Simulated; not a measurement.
# NiCa2N2, PBE: a self-consistent calculation at fixed positions

Program: an electronic-structure code (development build), plane waves with its own PAW datasets. The cell is strained, with displaced atoms. It was generated, and needn't be a real material.

## Input

Lengths are in Å, energies in eV and positions fractional. Keys for the starting density, mixing and convergence are left out.

```yaml
crystal:
  lattice:
    - [0.078026, 3.684778, -0.124898]
    - [3.544275, 0.078026, -0.032265]
    - [1.866225, 2.094594, -6.396396]
  atoms:
    - { symbol: Ni, position: [0.995776, 0.974657, 0.005494] }
    - { symbol: Ca, position: [0.350054, 0.364407, 0.315987] }
    - { symbol: Ca, position: [0.656182, 0.666435, 0.680939] }
    - { symbol: "N", position: [0.128547, 0.126706, 0.735732] }
    - { symbol: "N", position: [0.845612, 0.813606, 0.308937] }
kpoints:
  mp_grid: { grid: [5, 5, 3], shift: [0.5, 0.0, 0.5] }
magnetization:
  spin_polarized: false
scf:
  occupations: { method: fermi_dirac }
  lower_state_search: "off"
hamiltonian:
  pseudopotentials: { kind: paw }
  xc: pbe
basis:
  ecutwfc: 420
```

## Result

- Free energy: -10244.1536 eV per cell, -2048.8307 eV per atom (its zero depends on the PAW datasets)
- Energy extrapolated to zero smearing: -10244.0772 eV per cell
- Valence electrons: 48
- k-points at the start of the run: 38
- Spin: not polarised

Electrons near each atom are the smooth valence density's integral over a sphere (radii in Å: Ni 1.38, Ca 1.40, N 1.02). The spheres may overlap, only waves up to 11 Å⁻¹ are summed, and the values aren't ionic charges.

| Atom | Electrons |
|---|---|
| Ni 1 | 18.20 |
| Ca 2 | 8.56 |
| Ca 3 | 8.58 |
| N 4 | 4.84 |
| N 5 | 4.73 |

Long-wave Fourier components of the smooth valence density, as its integral over the cell times exp(-iG·r), in electrons:

| h k l | d, Å | Re | Im |
|---|---|---|---|
| 0 0 1 | 6.306 | 7.64 | -0.38 |
| 1 0 1 | 3.594 | 12.8 | -0.37 |
| 1 0 0 | 3.467 | 12.0 | 0.95 |
| 0 1 1 | 3.424 | 13.2 | 2.56 |
| 0 1 0 | 3.396 | 11.0 | 3.80 |
| 0 0 2 | 3.153 | -0.15 | 0.75 |
| 1 0 2 | 2.864 | 18.1 | 0.64 |
| 0 1 2 | 2.730 | 17.7 | 0.88 |
| 0 1 -1 | 2.688 | 17.0 | -0.49 |
| 1 0 -1 | 2.680 | 17.3 | -0.74 |
| 1 1 1 | 2.606 | 28.1 | 1.61 |
| 1 -1 0 | 2.498 | 27.2 | -1.50 |
| 1 1 2 | 2.460 | 6.48 | 1.87 |
| 1 1 0 | 2.360 | 6.96 | 2.06 |

This state isn't known to be the ground state.
